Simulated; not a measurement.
# ScPb, PBE with spin-orbit coupling: a self-consistent calculation at fixed positions

Program: an electronic-structure code (development build), plane waves with its own PAW datasets. The cell is a known structure type with other elements put in, at an estimated volume, with no exact symmetry. It was generated, and needn't be a real material.

## Input

Lengths are in Å, energies in eV and positions fractional. Keys for the starting density, mixing and convergence are left out.

```yaml
crystal:
  lattice:
    - [3.73245492, -0.00598256, -0.02698261]
    - [-0.00598256, 3.76288182, 0.07590969]
    - [-0.02698261, 0.07590969, 3.69676361]
  atoms:
    - { symbol: Sc, position: [0.505015, 0.507513, 0.538722] }
    - { symbol: Pb, position: [0.003414, 0.03839, 0.952061] }
kpoints:
  mp_grid: { grid: [5, 5, 5], shift: [0.0, 0.0, 0.5] }
magnetization:
  noncollinear: true
  spin_orbit: true
scf:
  occupations: { method: fermi_dirac }
hamiltonian:
  pseudopotentials: { kind: paw_fr }
  xc: pbe
basis:
  ecutwfc: 420
```

## Result

- Free energy: -14081.4261 eV per cell, -7040.7130 eV per atom (its zero depends on the PAW datasets)
- Energy extrapolated to zero smearing: -14081.3833 eV per cell
- Valence electrons: 25
- k-points at the start of the run: 63
- Spin: spinor wavefunctions, with every site's spin moment under 0.01 μB

Electrons near each atom are the smooth valence density's integral over a sphere (radii in Å: Sc 1.40, Pb 1.40). The spheres may overlap, only waves up to 11 Å⁻¹ are summed, and the values aren't ionic charges.

| Atom | Electrons |
|---|---|
| Sc 1 | 9.42 |
| Pb 2 | 12.19 |

Long-wave Fourier components of the smooth valence density, as its integral over the cell times exp(-iG·r), in electrons:

| h k l | d, Å | Re | Im |
|---|---|---|---|
| 0 1 0 | 3.760 | 1.54 | -1.87 |
| 1 0 0 | 3.732 | 1.79 | 0.04 |
| 0 0 1 | 3.694 | 1.58 | 4.51 |
| 0 1 1 | 2.691 | 12.1 | -1.25 |
| 1 -1 0 | 2.653 | 11.9 | 1.50 |
| 1 1 0 | 2.645 | 11.8 | -2.11 |
| 1 0 -1 | 2.645 | 11.6 | -0.86 |
| 1 0 1 | 2.607 | 11.4 | 0.24 |
| 0 1 -1 | 2.583 | 10.7 | -2.15 |
| 1 -1 -1 | 2.196 | 0.45 | -1.58 |
| 1 1 1 | 2.170 | 0.49 | 1.63 |
| 1 1 -1 | 2.132 | -0.47 | -3.23 |
| 1 -1 1 | 2.116 | -0.34 | 3.29 |
| 0 2 0 | 1.880 | 7.08 | -2.09 |

This state isn't known to be the ground state.
